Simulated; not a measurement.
# Ru2N2, LDA +U: a self-consistent calculation at fixed positions

Program: an electronic-structure code (development build), plane waves with its own PAW datasets. The cell is a known structure type with other elements put in, at an estimated volume. It was generated, and needn't be a real material.

## Input

Lengths are in Å, energies in eV and positions fractional. Keys for the starting density, mixing and convergence are left out.

```yaml
crystal:
  lattice:
    - [2.29173109, 2.29173109, 0.0]
    - [-2.29173109, 2.29173109, 0.0]
    - [0.0, 0.0, 4.58346218]
  atoms:
    - { symbol: Ru, position: [0.0, 0.0, 0.0], spin: 5.0 }
    - { symbol: Ru, position: [0.5, 0.5, 0.5], spin: 5.0 }
    - { symbol: "N", position: [0.5, 0.0, 0.25] }
    - { symbol: "N", position: [0.0, 0.5, 0.75] }
kpoints:
  mp_grid: { grid: [6, 6, 4], shift: [0.0, 0.0, 0.5] }
magnetization:
  spin_polarized: true
scf:
  occupations: { method: gaussian, width: 0.0651 }
hamiltonian:
  pseudopotentials: { kind: paw }
  xc: lda
  hubbard:
    projectors: all-electron-ortho-atomic
    sites: [{ species: Ru, l: d, u_eff: 3.01 }]
basis:
  ecutwfc: 420
```

## Result

- Free energy: -12257.8376 eV per cell, -3064.4594 eV per atom (its zero depends on the PAW datasets)
- Energy extrapolated to zero smearing: -12257.8353 eV per cell
- Valence electrons: 42
- k-points at the start of the run: 20
- Spin: collinear, with every site's spin moment under 0.01 μB

Electrons near each atom are the smooth valence density's integral over a sphere (radii in Å: Ru 1.40, N 1.02). The spheres may overlap, only waves up to 11 Å⁻¹ are summed, and the values aren't ionic charges.

| Atom | Electrons |
|---|---|
| Ru 1 | 15.65 |
| Ru 2 | 15.65 |
| N 3 | 5.01 |
| N 4 | 5.01 |

Long-wave Fourier components of the smooth valence density, as its integral over the cell times exp(-iG·r), in electrons:

| h k l | d, Å | Re | Im |
|---|---|---|---|
| 0 1 1 | 2.646 | 16.9 | -5.97 |
| 0 1 -1 | 2.646 | 16.9 | 5.97 |
| 1 0 1 | 2.646 | 16.9 | 5.97 |
| 1 0 -1 | 2.646 | 16.9 | -5.97 |
| 0 0 2 | 2.292 | 9.39 | 0.00 |
| 1 1 0 | 2.292 | 9.37 | 0.00 |
| 1 -1 0 | 2.292 | 9.37 | 0.00 |
| 0 2 0 | 1.621 | 10.1 | 0.00 |
| 1 1 2 | 1.621 | 10.1 | 0.00 |
| 1 1 -2 | 1.621 | 10.1 | 0.00 |
| 1 -1 2 | 1.621 | 10.1 | 0.00 |
| 1 -1 -2 | 1.621 | 10.1 | 0.00 |
| 2 0 0 | 1.621 | 10.1 | 0.00 |
| 1 2 1 | 1.382 | 4.88 | 1.48 |

This state isn't known to be the ground state.
